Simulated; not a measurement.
# O4Cr2Li2, r2SCAN +U: a self-consistent calculation at fixed positions

Program: an electronic-structure code (development build), plane waves with its own PAW datasets. The cell is a known structure type with other elements put in, at an estimated volume. It was generated, and needn't be a real material.

## Input

Lengths are in Å, energies in eV and positions fractional. Keys for the starting density, mixing and convergence are left out.

```yaml
crystal:
  lattice:
    - [5.557718, 0.0, 0.0]
    - [-1.38943, 0.802188, 4.602638]
    - [1.38943, -2.406563, 0.0]
  atoms:
    - { symbol: O, position: [0.12085, 0.7251, 0.2417], spin: 0.0 }
    - { symbol: O, position: [0.62085, 0.7251, 0.2417], spin: 0.0 }
    - { symbol: O, position: [0.37915, 0.2749, 0.7583], spin: 0.0 }
    - { symbol: O, position: [0.87915, 0.2749, 0.7583], spin: 0.0 }
    - { symbol: Cr, position: [0.25, 0.5, 0.5], spin: 3.0 }
    - { symbol: Cr, position: [0.75, 0.5, 0.5], spin: -3.0 }
    - { symbol: Li, position: [0.0, 0.0, 0.0], spin: 0.0 }
    - { symbol: Li, position: [0.5, 0.0, 0.0], spin: 0.0 }
kpoints:
  mp_grid: { grid: [4, 4, 7], shift: [0.0, 0.5, 0.0] }
magnetization:
  spin_polarized: true
scf:
  occupations: { method: fermi_dirac, width: 0.0711 }
hamiltonian:
  pseudopotentials: { kind: paw }
  xc: r2scan
  hubbard:
    projectors: all-electron-ortho-atomic
    sites: [{ species: Cr, l: d, u_eff: 4.62 }]
basis:
  ecutwfc: 500
```

## Result

- Free energy: -9453.0082 eV per cell, -1181.6260 eV per atom (its zero depends on the PAW datasets)
- Energy extrapolated to zero smearing: -9453.0082 eV per cell
- Valence electrons: 58
- k-points at the start of the run: 56
- Spin: collinear
- Total spin moment of the cell: about 0.0 μB

Electrons near each atom are the smooth valence density's integral over a sphere (radii in Å: O 0.95, Cr 1.40, Li 1.40). The spheres may overlap, only waves up to 11 Å⁻¹ are summed, and the values aren't ionic charges. The spin moments are the program's own, from other spheres that don't overlap.

| Atom | Electrons | Spin moment, μB |
|---|---|---|
| O 1 | 5.94 | 0.01 |
| O 2 | 5.94 | -0.01 |
| O 3 | 5.94 | 0.01 |
| O 4 | 5.94 | -0.01 |
| Cr 5 | 14.96 | 2.36 |
| Cr 6 | 14.96 | -2.36 |
| Li 7 | 3.82 | 0.00 |
| Li 8 | 3.82 | 0.00 |

Long-wave Fourier components of the smooth valence density, as its integral over the cell times exp(-iG·r), in electrons:

| h k l | d, Å | Re | Im |
|---|---|---|---|
| 0 1 0 | 4.603 | -21.5 | 0.00 |
| 2 -1 1 | 2.371 | -11.5 | 0.00 |
| 0 0 1 | 2.371 | -11.5 | 0.00 |
| 2 0 0 | 2.371 | -11.6 | 0.00 |
| 0 2 0 | 2.301 | 4.59 | 0.00 |
| 0 1 -1 | 2.272 | 3.89 | 0.00 |
| 2 0 1 | 2.272 | 3.89 | 0.00 |
| 2 -1 0 | 2.272 | 3.91 | 0.00 |
| 0 1 1 | 1.974 | 27.9 | 0.00 |
| 2 -2 1 | 1.974 | 27.9 | 0.00 |
| 2 1 0 | 1.974 | 27.9 | 0.00 |
| 2 1 1 | 1.814 | -6.28 | 0.00 |
| 0 2 -1 | 1.814 | -6.28 | 0.00 |
| 2 -2 0 | 1.814 | -6.30 | 0.00 |

This state isn't known to be the ground state.
